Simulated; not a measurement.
# O4Cl2Cd2Bi2, r2SCAN50: a self-consistent calculation at fixed positions

Program: an electronic-structure code (development build), plane waves with its own PAW datasets. The cell is strained, with displaced atoms. It was generated, and needn't be a real material.

## Input

Lengths are in Å, energies in eV and positions fractional. Keys for the starting density, mixing and convergence are left out.

```yaml
crystal:
  lattice:
    - [7.434601, -0.070611, 0.076321]
    - [-0.038524, 4.006805, -0.047485]
    - [-1.12689, -0.056833, 5.72696]
  atoms:
    - { symbol: O, position: [0.869763, 0.277104, 0.505767] }
    - { symbol: O, position: [0.148341, 0.778366, 0.483657] }
    - { symbol: O, position: [0.410005, 0.226569, 0.548628] }
    - { symbol: O, position: [0.592422, 0.770164, 0.44361] }
    - { symbol: Cl, position: [0.807309, 0.730292, 0.041348] }
    - { symbol: Cl, position: [0.194583, 0.246689, 0.97582] }
    - { symbol: Cd, position: [0.926719, 0.772752, 0.683518] }
    - { symbol: Cd, position: [0.097707, 0.234305, 0.314577] }
    - { symbol: Bi, position: [0.580099, 0.200975, 0.298085] }
    - { symbol: Bi, position: [0.422589, 0.780195, 0.700591] }
kpoints:
  mp_grid: { grid: [2, 3, 2], shift: [0, 0, 0] }
magnetization:
  spin_polarized: false
scf:
  occupations: { method: cold, width: 0.0904 }
hamiltonian:
  pseudopotentials: { kind: paw }
  xc: r2scan50
basis:
  ecutwfc: 500
```

## Result

The hybrid ran on the mesh above. Its free energy and density were then corrected to a 3×5×3 mesh, by adding the change that an r2SCAN run showed between the two meshes.

- Free energy: -45785.8636 eV per cell, -4578.5864 eV per atom (its zero depends on the PAW datasets)
- Valence electrons: 108
- k-points at the start of the run: 8
- Spin: not polarised

Electrons near each atom are the smooth valence density's integral over a sphere (radii in Å: O 0.95, Cl 1.28, Cd 1.40, Bi 1.40). The spheres may overlap, only waves up to 11 Å⁻¹ are summed, and the values aren't ionic charges.

| Atom | Electrons |
|---|---|
| O 1 | 5.70 |
| O 2 | 5.75 |
| O 3 | 5.88 |
| O 4 | 5.89 |
| Cl 5 | 6.31 |
| Cl 6 | 6.39 |
| Cd 7 | 18.70 |
| Cd 8 | 18.91 |
| Bi 9 | 12.96 |
| Bi 10 | 12.88 |

Long-wave Fourier components of the smooth valence density, as its integral over the cell times exp(-iG·r), in electrons:

| h k l | d, Å | Re | Im |
|---|---|---|---|
| 1 0 0 | 7.308 | 10.8 | -2.57 |
| 0 0 1 | 5.737 | -31.9 | -1.40 |
| 1 0 -1 | 4.978 | 1.84 | 0.17 |
| 1 0 1 | 4.158 | -3.15 | 1.82 |
| 0 1 0 | 4.005 | 9.55 | 0.16 |
| 2 0 0 | 3.654 | 20.0 | -2.13 |
| 1 -1 0 | 3.547 | 10.3 | -1.77 |
| 1 1 0 | 3.479 | -14.4 | -0.94 |
| 2 0 -1 | 3.375 | 23.1 | -3.69 |
| 0 1 -1 | 3.321 | 32.3 | 0.04 |
| 0 1 1 | 3.249 | -40.4 | -0.62 |
| 1 1 -1 | 3.127 | 4.52 | -2.73 |
| 1 -1 -1 | 3.114 | -3.52 | 1.30 |
| 1 -1 1 | 2.929 | 16.0 | 0.11 |

This state isn't known to be the ground state.
